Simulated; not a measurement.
# Ni3S4Tl2, PBE: a self-consistent calculation at fixed positions

Program: an electronic-structure code (development build), plane waves with its own PAW datasets. The cell is a crystal's, with a point defect. It was generated, and needn't be a real material.

## Input

Lengths are in Å, energies in eV and positions fractional. Keys for the starting density, mixing and convergence are left out.

```yaml
crystal:
  lattice:
    - [-0.110788, 7.79101, 0.137534]
    - [3.834778, -0.055394, 0.055889]
    - [1.795586, 1.804265, -6.576027]
  atoms:
    - { symbol: Ni, position: [0.40122, 0.261583, 0.511113] }
    - { symbol: Ni, position: [0.882131, 0.274015, 0.491216] }
    - { symbol: Ni, position: [0.113405, 0.688547, 0.501604] }
    - { symbol: S, position: [0.192693, 0.404347, 0.30166] }
    - { symbol: S, position: [0.679773, 0.363855, 0.278208] }
    - { symbol: S, position: [0.312951, 0.689602, 0.715388] }
    - { symbol: S, position: [0.797742, 0.670214, 0.723337] }
    - { symbol: Tl, position: [0.017248, 0.983626, 0.98295] }
    - { symbol: Tl, position: [0.467793, 0.982694, 0.978971] }
kpoints:
  mp_grid: { grid: [3, 5, 3], shift: [0.5, 0.0, 0.0] }
magnetization:
  spin_polarized: false
scf:
  occupations: { method: fermi_dirac }
  lower_state_search: "off"
hamiltonian:
  pseudopotentials: { kind: paw }
  xc: pbe
basis:
  ecutwfc: 420
```

## Result

- Free energy: -44016.3052 eV per cell, -4890.7006 eV per atom (its zero depends on the PAW datasets)
- Energy extrapolated to zero smearing: -44016.1228 eV per cell
- Valence electrons: 104
- k-points at the start of the run: 23
- Spin: not polarised

Electrons near each atom are the smooth valence density's integral over a sphere (radii in Å: Ni 1.38, S 1.32, Tl 1.40). The spheres may overlap, only waves up to 11 Å⁻¹ are summed, and the values aren't ionic charges.

| Atom | Electrons |
|---|---|
| Ni 1 | 17.44 |
| Ni 2 | 17.38 |
| Ni 3 | 17.81 |
| S 4 | 5.50 |
| S 5 | 5.11 |
| S 6 | 5.29 |
| S 7 | 5.14 |
| Tl 8 | 11.15 |
| Tl 9 | 11.14 |

Long-wave Fourier components of the smooth valence density, as its integral over the cell times exp(-iG·r), in electrons:

| h k l | d, Å | Re | Im |
|---|---|---|---|
| 1 0 0 | 7.543 | 10.9 | -13.0 |
| 0 0 1 | 6.633 | -32.8 | 3.20 |
| 1 0 1 | 5.743 | -9.37 | 5.13 |
| 1 0 -1 | 4.460 | -12.1 | 8.12 |
| 2 0 0 | 3.772 | 13.9 | 15.0 |
| 0 1 0 | 3.711 | -0.39 | -12.1 |
| 2 0 1 | 3.700 | 0.21 | -10.5 |
| 0 1 1 | 3.653 | 16.4 | 21.0 |
| 1 -1 0 | 3.454 | -15.6 | -10.8 |
| 1 0 2 | 3.361 | 9.29 | -8.15 |
| 1 1 1 | 3.354 | -4.27 | -18.0 |
| 0 0 2 | 3.317 | 46.2 | 3.54 |
| 1 -1 -1 | 3.226 | 12.7 | 4.13 |
| 1 1 0 | 3.218 | 5.71 | 11.5 |

This state isn't known to be the ground state.
